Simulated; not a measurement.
# Rb4F4, r2SCAN: a self-consistent calculation at fixed positions

Program: an electronic-structure code (development build), plane waves with its own PAW datasets. The cell is a known structure type with other elements put in, at an estimated volume, with no exact symmetry. It was generated, and needn't be a real material.

## Input

Lengths are in Å, energies in eV and positions fractional. Keys for the starting density, mixing and convergence are left out.

```yaml
crystal:
  lattice:
    - [-5.65183336, 0.15019423, 0.04872339]
    - [-0.04872339, -0.06972297, 5.38888583]
    - [-3.0004731, 5.58624311, 2.64908063]
  atoms:
    - { symbol: Rb, position: [0.001591, 0.000867, 0.038818] }
    - { symbol: Rb, position: [0.500659, 0.513193, 0.004126] }
    - { symbol: Rb, position: [0.224313, 0.764982, 0.475907] }
    - { symbol: Rb, position: [0.780492, 0.224201, 0.476784] }
    - { symbol: F, position: [0.284099, 0.277821, 0.497624] }
    - { symbol: F, position: [0.743776, 0.75594, 0.500479] }
    - { symbol: F, position: [0.01204, 0.533069, 0.007658] }
    - { symbol: F, position: [0.545059, 0.043881, 0.939138] }
kpoints:
  mp_grid: { grid: [4, 4, 3], shift: [0.5, 0.0, 0.0] }
magnetization:
  spin_polarized: false
scf:
  occupations: { method: fermi_dirac }
  lower_state_search: "off"
hamiltonian:
  pseudopotentials: { kind: paw }
  xc: r2scan
basis:
  ecutwfc: 500
```

## Result

- Free energy: -16361.7192 eV per cell, -2045.2149 eV per atom (its zero depends on the PAW datasets)
- Energy extrapolated to zero smearing: -16361.7192 eV per cell
- Valence electrons: 64
- k-points at the start of the run: 24
- Spin: not polarised

Electrons near each atom are the smooth valence density's integral over a sphere (radii in Å: Rb 1.40, F 0.96). The spheres may overlap, only waves up to 11 Å⁻¹ are summed, and the values aren't ionic charges.

| Atom | Electrons |
|---|---|
| Rb 1 | 7.51 |
| Rb 2 | 7.50 |
| Rb 3 | 7.50 |
| Rb 4 | 7.54 |
| F 5 | 6.72 |
| F 6 | 6.74 |
| F 7 | 6.72 |
| F 8 | 6.72 |

Long-wave Fourier components of the smooth valence density, as the integral over the cell of the density times exp(-iG·r), in electrons:

| h k l | d, Å | Re | Im |
|---|---|---|---|
| 0 0 1 | 5.539 | -0.56 | -1.73 |
| 1 0 1 | 5.143 | -0.97 | -3.43 |
| 1 0 0 | 4.923 | 0.83 | 1.46 |
| 0 1 0 | 4.895 | 0.64 | 0.15 |
| 0 1 1 | 4.795 | -0.76 | 1.18 |
| 1 1 1 | 3.934 | -0.06 | -3.03 |
| 1 -1 0 | 3.861 | 0.55 | 0.38 |
| 1 -1 1 | 3.254 | -5.11 | -2.92 |
| 1 1 2 | 3.236 | -5.15 | 3.03 |
| 1 1 0 | 3.180 | -3.59 | 6.53 |
| 1 0 2 | 3.169 | 0.36 | -4.98 |
| 1 -1 -1 | 3.088 | -5.55 | 0.85 |
| 0 1 -1 | 3.084 | -1.48 | -1.27 |
| 1 0 -1 | 3.016 | 1.11 | 4.30 |

This state isn't known to be the ground state.
